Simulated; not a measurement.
# CsHgSe3, r2SCAN: a self-consistent calculation at fixed positions

Program: an electronic-structure code (development build), plane waves with its own PAW datasets. The cell is a known structure type with other elements put in, then strained and with its atoms displaced. It was generated, and needn't be a real material.

## Input

Lengths are in Å, energies in eV and positions fractional. Keys for the starting density, mixing and convergence are left out.

```yaml
crystal:
  lattice:
    - [5.061893, -0.020582, 0.020591]
    - [-0.020582, 5.194084, -0.003061]
    - [0.020591, -0.003061, 5.213056]
  atoms:
    - { symbol: Cs, position: [0.012277, 0.017781, 0.019568] }
    - { symbol: Hg, position: [0.49159, 0.501139, 0.500818] }
    - { symbol: Se, position: [0.988424, 0.504527, 0.501176] }
    - { symbol: Se, position: [0.514072, 0.997669, 0.499129] }
    - { symbol: Se, position: [0.490042, 0.506154, 0.001499] }
kpoints:
  mp_grid: { grid: [4, 4, 4], shift: [0.0, 0.0, 0.0] }
magnetization:
  spin_polarized: false
scf:
  occupations: { method: fermi_dirac }
  lower_state_search: "off"
hamiltonian:
  pseudopotentials: { kind: paw }
  xc: r2scan
basis:
  ecutwfc: 500
```

## Result

- Free energy: -35948.3727 eV per cell, -7189.6745 eV per atom (its zero depends on the PAW datasets)
- Energy extrapolated to zero smearing: -35948.2976 eV per cell
- Valence electrons: 77
- k-points at the start of the run: 36
- Spin: not polarised

Electrons near each atom are the smooth valence density's integral over a sphere (radii in Å: Cs 1.40, Hg 1.40, Se 1.40). The spheres may overlap, only waves up to 11 Å⁻¹ are summed, and the values aren't ionic charges.

| Atom | Electrons |
|---|---|
| Cs 1 | 6.71 |
| Hg 2 | 18.82 |
| Se 3 | 14.96 |
| Se 4 | 14.92 |
| Se 5 | 14.92 |

Long-wave Fourier components of the smooth valence density, as its integral over the cell times exp(-iG·r), in electrons:

| h k l | d, Å | Re | Im |
|---|---|---|---|
| 0 0 1 | 5.213 | -24.5 | -0.76 |
| 0 1 0 | 5.194 | -24.5 | 0.59 |
| 1 0 0 | 5.062 | -24.3 | 0.03 |
| 0 1 -1 | 3.681 | 6.25 | 0.01 |
| 0 1 1 | 3.677 | 6.12 | -1.24 |
| 1 0 1 | 3.646 | 6.08 | -2.59 |
| 1 -1 0 | 3.640 | 6.19 | 2.25 |
| 1 0 -1 | 3.617 | 6.09 | -1.96 |
| 1 1 0 | 3.611 | 6.03 | 0.53 |
| 1 -1 1 | 2.993 | 22.9 | 0.01 |
| 1 -1 -1 | 2.975 | 22.7 | 0.84 |
| 1 1 1 | 2.975 | 22.8 | -1.58 |
| 1 1 -1 | 2.961 | 22.8 | -0.76 |
| 0 0 2 | 2.607 | 42.4 | -0.84 |

This state isn't known to be the ground state.
